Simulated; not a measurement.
# Sn2N4S4C4, a composed functional: a self-consistent calculation at fixed positions

Program: an electronic-structure code (development build), plane waves with its own PAW datasets. The cell matches entry 4031450 of the Crystallography Open Database, at 1.007 times its volume per atom.

## Input

Lengths are in Å, energies in eV and positions fractional. Keys for the starting density, mixing and convergence are left out.

```yaml
crystal:
  lattice:
    - [5.677552, 0.0, 0.0]
    - [-0.286654, 4.926582, 0.0]
    - [1.891722, 1.339982, 9.999487]
  atoms:
    - { symbol: Sn, position: [0.1862, 0.1712, 0.2562] }
    - { symbol: Sn, position: [0.8138, 0.8288, 0.7438] }
    - { symbol: "N", position: [0.775, 0.083, 0.907] }
    - { symbol: "N", position: [0.225, 0.917, 0.093] }
    - { symbol: "N", position: [0.413, 0.863, 0.348] }
    - { symbol: "N", position: [0.587, 0.137, 0.652] }
    - { symbol: S, position: [0.8602, 0.7348, 0.4042] }
    - { symbol: S, position: [0.1398, 0.2652, 0.5958] }
    - { symbol: C, position: [0.597, 0.814, 0.371] }
    - { symbol: C, position: [0.403, 0.186, 0.629] }
    - { symbol: C, position: [0.747, 0.203, 0.999] }
    - { symbol: C, position: [0.253, 0.797, 0.001] }
    - { symbol: S, position: [0.7159, 0.3773, 0.1245] }
    - { symbol: S, position: [0.2841, 0.6227, 0.8755] }
kpoints:
  mp_grid: { grid: [3, 4, 2], shift: [0.0, 0.5, 0.0] }
magnetization:
  spin_polarized: false
scf:
  occupations: { method: fermi_dirac, width: 0.0901 }
  lower_state_search: "off"
hamiltonian:
  pseudopotentials: { kind: paw }
  xc: { exchange: r2scan, correlation: pbesol }
basis:
  ecutwfc: 500
```

## Result

- Free energy: -18281.4317 eV per cell, -1305.8166 eV per atom (its zero depends on the PAW datasets)
- Energy extrapolated to zero smearing: -18281.4317 eV per cell
- Valence electrons: 88
- k-points at the start of the run: 12
- Spin: not polarised

Electrons near each atom are the smooth valence density's integral over a sphere (radii in Å: Sn 1.40, N 1.02, S 1.32, C 1.06). The spheres may overlap, only waves up to 11 Å⁻¹ are summed, and the values aren't ionic charges.

| Atom | Electrons |
|---|---|
| Sn 1 | 12.00 |
| Sn 2 | 12.00 |
| N 3 | 5.42 |
| N 4 | 5.42 |
| N 5 | 5.44 |
| N 6 | 5.44 |
| S 7 | 5.64 |
| S 8 | 5.64 |
| C 9 | 4.92 |
| C 10 | 4.92 |
| C 11 | 4.87 |
| C 12 | 4.87 |
| S 13 | 5.68 |
| S 14 | 5.68 |

Long-wave Fourier components of the smooth valence density, as its integral over the cell times exp(-iG·r), in electrons:

| h k l | d, Å | Re | Im |
|---|---|---|---|
| 0 0 1 | 9.999 | 2.56 | 0.00 |
| 1 0 0 | 5.561 | 1.24 | 0.00 |
| 1 0 1 | 5.316 | -13.9 | 0.00 |
| 0 0 2 | 5.000 | -12.1 | 0.00 |
| 0 1 0 | 4.883 | 20.6 | 0.00 |
| 0 1 1 | 4.637 | -7.35 | 0.00 |
| 1 0 -1 | 4.505 | 18.3 | 0.00 |
| 0 1 -1 | 4.175 | 5.17 | 0.00 |
| 1 0 2 | 4.136 | -6.42 | 0.00 |
| 1 -1 0 | 3.829 | 5.85 | 0.00 |
| 0 1 2 | 3.751 | -23.6 | 0.00 |
| 1 -1 1 | 3.610 | -17.6 | 0.00 |
| 1 1 1 | 3.582 | -4.55 | 0.00 |
| 1 -1 -1 | 3.542 | -4.30 | 0.00 |

This state isn't known to be the ground state.
